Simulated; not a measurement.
# TaS2, PBE0: a self-consistent calculation at fixed positions

Program: an electronic-structure code (development build), plane waves with its own PAW datasets. The cell matches entry 1537360 of the Crystallography Open Database, at 0.967 times its volume per atom.

## Input

Lengths are in Å, energies in eV and positions fractional. Keys for the starting density, mixing and convergence are left out.

```yaml
crystal:
  lattice:
    - [3.31250716, 0.0, 0.0]
    - [-1.65625358, 2.8687202, 0.0]
    - [0.0, 0.0, 5.79441552]
  atoms:
    - { symbol: Ta, position: [0.0, 0.0, 0.0] }
    - { symbol: S, position: [0.3333, 0.6667, 0.25] }
    - { symbol: S, position: [0.6667, 0.3333, 0.75] }
kpoints:
  mp_grid: { grid: [4, 4, 2], shift: [0, 0, 0] }
magnetization:
  spin_polarized: false
scf:
  occupations: { method: gaussian, width: 0.0367 }
hamiltonian:
  pseudopotentials: { kind: paw }
  xc: pbe0
basis:
  ecutwfc: 420
```

## Result

The hybrid ran on the mesh above. Its free energy and density were then corrected to a 6×6×3 mesh, by adding the change that a PBE run showed between the two meshes.

- Free energy: -11738.9168 eV per cell, -3912.9723 eV per atom (its zero depends on the PAW datasets)
- Valence electrons: 25
- k-points at the start of the run: 14
- Spin: not polarised

Electrons near each atom are the smooth valence density's integral over a sphere (radii in Å: Ta 1.40, S 1.32). The spheres may overlap, only waves up to 11 Å⁻¹ are summed, and the values aren't ionic charges.

| Atom | Electrons |
|---|---|
| Ta 1 | 11.50 |
| S 2 | 5.62 |
| S 3 | 5.62 |

Long-wave Fourier components of the smooth valence density, as its integral over the cell times exp(-iG·r), in electrons:

| h k l | d, Å | Re | Im |
|---|---|---|---|
| 0 0 1 | 5.794 | 10.5 | 0.00 |
| 0 0 2 | 2.897 | 1.26 | 0.00 |
| 1 0 0 | 2.869 | 3.74 | 0.00 |
| 0 1 0 | 2.869 | 3.74 | 0.00 |
| 1 -1 0 | 2.869 | 3.73 | 0.00 |
| 1 0 1 | 2.571 | 1.92 | 0.00 |
| 1 0 -1 | 2.571 | 8.60 | 0.00 |
| 0 1 1 | 2.571 | 8.60 | 0.00 |
| 0 1 -1 | 2.571 | 1.92 | 0.00 |
| 1 -1 1 | 2.571 | 8.61 | 0.00 |
| 1 -1 -1 | 2.571 | 1.92 | 0.00 |
| 1 0 2 | 2.038 | 4.32 | 0.00 |
| 1 0 -2 | 2.038 | 4.55 | 0.00 |
| 0 1 2 | 2.038 | 4.55 | 0.00 |

This state isn't known to be the ground state.
